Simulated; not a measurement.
# TaB2, r2SCAN: a self-consistent calculation at fixed positions

Program: an electronic-structure code (development build), plane waves with its own PAW datasets. The cell is strained, with displaced atoms. It was generated, and needn't be a real material.

## Input

Lengths are in Å, energies in eV and positions fractional. Keys for the starting density, mixing and convergence are left out.

```yaml
crystal:
  lattice:
    - [3.081438, 0.019848, -0.028835]
    - [-1.52353, 2.655658, 0.043597]
    - [-0.030157, 0.035238, 3.221109]
  atoms:
    - { symbol: Ta, position: [0.981941, 0.991839, 0.020592] }
    - { symbol: B, position: [0.315812, 0.647153, 0.488829] }
    - { symbol: B, position: [0.624536, 0.298033, 0.485347] }
kpoints:
  mp_grid: { grid: [7, 7, 6], shift: [0.0, 0.5, 0.5] }
magnetization:
  spin_polarized: false
scf:
  occupations: { method: fermi_dirac }
  lower_state_search: "off"
hamiltonian:
  pseudopotentials: { kind: paw }
  xc: r2scan
basis:
  ecutwfc: 500
```

## Result

- Free energy: -10259.2810 eV per cell, -3419.7603 eV per atom (its zero depends on the PAW datasets)
- Energy extrapolated to zero smearing: -10259.2668 eV per cell
- Valence electrons: 19
- k-points at the start of the run: 147
- Spin: not polarised

Electrons near each atom are the smooth valence density's integral over a sphere (radii in Å: Ta 1.40, B 1.15). The spheres may overlap, only waves up to 11 Å⁻¹ are summed, and the values aren't ionic charges.

| Atom | Electrons |
|---|---|
| Ta 1 | 11.78 |
| B 2 | 3.56 |
| B 3 | 3.57 |

Long-wave Fourier components of the smooth valence density, as the integral over the cell of the density times exp(-iG·r), in electrons:

| h k l | d, Å | Re | Im |
|---|---|---|---|
| 0 0 1 | 3.220 | 4.03 | -1.22 |
| 1 0 0 | 2.683 | 4.34 | 0.38 |
| 0 1 0 | 2.665 | 4.60 | 0.09 |
| 1 -1 0 | 2.652 | 4.50 | 0.34 |
| 0 1 1 | 2.076 | 4.24 | -0.15 |
| 1 -1 -1 | 2.075 | 4.25 | 0.67 |
| 1 0 -1 | 2.067 | 4.28 | 0.96 |
| 1 0 1 | 2.056 | 4.32 | 0.14 |
| 0 1 -1 | 2.031 | 4.00 | 0.68 |
| 1 -1 1 | 2.020 | 3.99 | -0.18 |
| 0 0 2 | 1.610 | 2.18 | -0.41 |
| 1 1 0 | 1.548 | 1.85 | 0.36 |
| 2 -1 0 | 1.540 | 1.82 | 0.33 |
| 1 -2 0 | 1.530 | 1.76 | -0.01 |

This state isn't known to be the ground state.
